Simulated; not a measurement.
# F3Pd3Tl3, a composed functional: a self-consistent calculation at fixed positions

Program: an electronic-structure code (development build), plane waves with its own PAW datasets. The cell is a known structure type with other elements put in, at an estimated volume. It was generated, and needn't be a real material.

## Input

Lengths are in Å, energies in eV and positions fractional. Keys for the starting density, mixing and convergence are left out.

```yaml
crystal:
  lattice:
    - [6.995999, 0.0, 0.0]
    - [-3.498, 6.058713, 0.0]
    - [0.0, 0.0, 3.451731]
  atoms:
    - { symbol: F, position: [0.585, 0.0, 0.5] }
    - { symbol: F, position: [0.415, 0.415, 0.5] }
    - { symbol: F, position: [0.0, 0.585, 0.5] }
    - { symbol: Pd, position: [0.0, 0.0, 0.5] }
    - { symbol: Tl, position: [0.245, 0.0, 0.0] }
    - { symbol: Tl, position: [0.755, 0.755, 0.0] }
    - { symbol: Tl, position: [0.0, 0.245, 0.0] }
    - { symbol: Pd, position: [0.3333, 0.6667, 0.0] }
    - { symbol: Pd, position: [0.6667, 0.3333, 0.0] }
kpoints:
  mp_grid: { grid: [2, 2, 4], shift: [0, 0, 0] }
magnetization:
  spin_polarized: false
scf:
  occupations: { method: fermi_dirac, width: 0.0768 }
hamiltonian:
  pseudopotentials: { kind: paw }
  xc:
    exchange: pbe
    correlation: pbe
    exx: { coeff: 0.337, omega: 0.328 }
basis:
  ecutwfc: 420
```

## Result

The hybrid ran on the mesh above. Its free energy and density were then corrected to a 3×3×5 mesh, by adding the change that a PBE run showed between the two meshes.

- Free energy: -57692.6451 eV per cell, -6410.2939 eV per atom (its zero depends on the PAW datasets)
- Valence electrons: 114
- k-points at the start of the run: 9
- Spin: not polarised

Electrons near each atom are the smooth valence density's integral over a sphere (radii in Å: F 0.96, Pd 1.40, Tl 1.40). The spheres may overlap, only waves up to 11 Å⁻¹ are summed, and the values aren't ionic charges.

| Atom | Electrons |
|---|---|
| F 1 | 6.66 |
| F 2 | 6.66 |
| F 3 | 6.66 |
| Pd 4 | 18.14 |
| Tl 5 | 11.54 |
| Tl 6 | 11.54 |
| Tl 7 | 11.54 |
| Pd 8 | 17.13 |
| Pd 9 | 17.13 |

Long-wave Fourier components of the smooth valence density, as its integral over the cell times exp(-iG·r), in electrons:

| h k l | d, Å | Re | Im |
|---|---|---|---|
| 1 -1 0 | 6.059 | 6.65 | 0.00 |
| 0 1 0 | 6.059 | 6.67 | 0.00 |
| 1 0 0 | 6.059 | 6.67 | 0.00 |
| 1 -2 0 | 3.498 | 24.3 | -4.15 |
| 2 -1 0 | 3.498 | 24.3 | 4.15 |
| 1 1 0 | 3.498 | 24.3 | -4.15 |
| 0 0 1 | 3.452 | 18.9 | 0.00 |
| 2 -2 0 | 3.029 | 4.07 | 0.00 |
| 0 2 0 | 3.029 | 4.04 | 0.00 |
| 2 0 0 | 3.029 | 4.04 | 0.00 |
| 1 -1 1 | 2.999 | -12.1 | 0.00 |
| 1 -1 -1 | 2.999 | -12.1 | 0.00 |
| 0 1 1 | 2.999 | -12.1 | 0.00 |
| 0 1 -1 | 2.999 | -12.1 | 0.00 |

This state isn't known to be the ground state.
